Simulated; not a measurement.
# Ir16Mg8, PBE +U: a self-consistent calculation at fixed positions

Program: an electronic-structure code (development build), plane waves with its own PAW datasets. The cell is disordered. It was generated, and needn't be a real material.

## Input

Lengths are in Å, energies in eV and positions fractional. Keys for the starting density, mixing and convergence are left out.

```yaml
crystal:
  lattice:
    - [6.994282, -0.503647, -4.070947]
    - [0.621864, 8.296666, 1.244151]
    - [0.760287, -1.3371, 6.098352]
  atoms:
    - { symbol: Ir, position: [0.936139, 0.270397, 0.050941] }
    - { symbol: Ir, position: [0.664044, 0.589431, 0.892161] }
    - { symbol: Ir, position: [0.671016, 0.358175, 0.146058] }
    - { symbol: Ir, position: [0.997759, 0.687232, 0.102037] }
    - { symbol: Ir, position: [0.21177, 0.925226, 0.016281] }
    - { symbol: Ir, position: [0.032475, 0.451147, 0.795704] }
    - { symbol: Ir, position: [0.326946, 0.13514, 0.390744] }
    - { symbol: Ir, position: [0.613886, 0.86158, 0.533398] }
    - { symbol: Ir, position: [0.238696, 0.873194, 0.519272] }
    - { symbol: Ir, position: [0.658691, 0.962413, 0.939523] }
    - { symbol: Ir, position: [0.989965, 0.994969, 0.206568] }
    - { symbol: Ir, position: [0.990096, 0.025723, 0.630362] }
    - { symbol: Ir, position: [0.135737, 0.579072, 0.497944] }
    - { symbol: Ir, position: [0.384683, 0.724601, 0.875756] }
    - { symbol: Ir, position: [0.63233, 0.561759, 0.442694] }
    - { symbol: Ir, position: [0.374706, 0.110841, 0.827175] }
    - { symbol: Mg, position: [0.635982, 0.210398, 0.710024] }
    - { symbol: Mg, position: [0.371361, 0.416954, 0.83669] }
    - { symbol: Mg, position: [0.092483, 0.276703, 0.488597] }
    - { symbol: Mg, position: [0.267863, 0.385752, 0.175813] }
    - { symbol: Mg, position: [0.770805, 0.779009, 0.265252] }
    - { symbol: Mg, position: [0.587914, 0.088057, 0.269748] }
    - { symbol: Mg, position: [0.337978, 0.690129, 0.253884] }
    - { symbol: Mg, position: [0.948968, 0.729769, 0.683836] }
kpoints:
  mp_grid: { grid: [3, 2, 3], shift: [0.5, 0.0, 0.5] }
magnetization:
  spin_polarized: false
scf:
  occupations: { method: fermi_dirac, width: 0.0672 }
  lower_state_search: "off"
hamiltonian:
  pseudopotentials: { kind: paw }
  xc: pbe
  hubbard:
    projectors: all-electron-ortho-atomic
    sites: [{ species: Ir, l: d, u_eff: 3.93 }]
basis:
  ecutwfc: 420
```

## Result

- Free energy: -206301.1507 eV per cell, -8595.8813 eV per atom (its zero depends on the PAW datasets)
- Energy extrapolated to zero smearing: -206300.9987 eV per cell
- Valence electrons: 352
- k-points at the start of the run: 10
- Spin: not polarised

Electrons near each atom are the smooth valence density's integral over a sphere (radii in Å: Ir 1.40, Mg 1.40). The spheres may overlap, only waves up to 11 Å⁻¹ are summed, and the values aren't ionic charges.

| Atom | Electrons |
|---|---|
| Ir 1 | 16.07 |
| Ir 2 | 16.03 |
| Ir 3 | 16.00 |
| Ir 4 | 16.17 |
| Ir 5 | 16.15 |
| Ir 6 | 16.10 |
| Ir 7 | 16.25 |
| Ir 8 | 16.09 |
| Ir 9 | 16.25 |
| Ir 10 | 16.13 |
| Ir 11 | 16.24 |
| Ir 12 | 15.93 |
| Ir 13 | 16.22 |
| Ir 14 | 16.13 |
| Ir 15 | 15.99 |
| Ir 16 | 16.18 |
| Mg 17 | 9.29 |
| Mg 18 | 9.50 |
| Mg 19 | 9.57 |
| Mg 20 | 9.26 |
| Mg 21 | 9.62 |
| Mg 22 | 9.42 |
| Mg 23 | 9.63 |
| Mg 24 | 9.51 |

Eigenvalues of the Hubbard occupation matrices (for one spin):

- Ir 1 5d: 0.76 0.77 0.84 0.90 0.92
- Ir 2 5d: 0.72 0.78 0.84 0.88 0.92
- Ir 3 5d: 0.73 0.78 0.84 0.88 0.93
- Ir 4 5d: 0.71 0.79 0.82 0.91 0.93
- Ir 5 5d: 0.74 0.77 0.83 0.85 0.92
- Ir 6 5d: 0.77 0.78 0.84 0.91 0.94
- Ir 7 5d: 0.74 0.82 0.89 0.90 0.93
- Ir 8 5d: 0.74 0.81 0.88 0.90 0.92
- Ir 9 5d: 0.69 0.73 0.79 0.88 0.94
- Ir 10 5d: 0.74 0.76 0.82 0.91 0.93
- Ir 11 5d: 0.73 0.75 0.77 0.85 0.92
- Ir 12 5d: 0.72 0.75 0.87 0.92 0.95
- Ir 13 5d: 0.72 0.78 0.87 0.91 0.92
- Ir 14 5d: 0.72 0.78 0.83 0.87 0.93
- Ir 15 5d: 0.67 0.83 0.85 0.92 0.93
- Ir 16 5d: 0.72 0.74 0.87 0.91 0.92

Long-wave Fourier components of the smooth valence density, as its integral over the cell times exp(-iG·r), in electrons:

| h k l | d, Å | Re | Im |
|---|---|---|---|
| 0 1 0 | 8.356 | 17.7 | 22.7 |
| 1 0 0 | 7.497 | 6.68 | -15.4 |
| 1 -1 0 | 5.881 | -4.21 | -12.5 |
| 0 0 1 | 5.821 | 12.6 | 1.47 |
| 1 0 -1 | 5.762 | -8.10 | 25.2 |
| 1 1 0 | 5.322 | -4.86 | -11.3 |
| 0 1 -1 | 4.993 | -5.18 | -5.84 |
| 1 1 -1 | 4.772 | 11.4 | 15.2 |
| 1 -1 -1 | 4.716 | -4.70 | 9.78 |
| 0 1 1 | 4.586 | -12.7 | -14.0 |
| 0 2 0 | 4.178 | 10.5 | -6.41 |
| 1 0 1 | 3.938 | 3.55 | 7.67 |
| 2 0 -1 | 3.884 | 7.60 | 9.78 |
| 1 -2 0 | 3.816 | 4.15 | -12.4 |

This state isn't known to be the ground state.
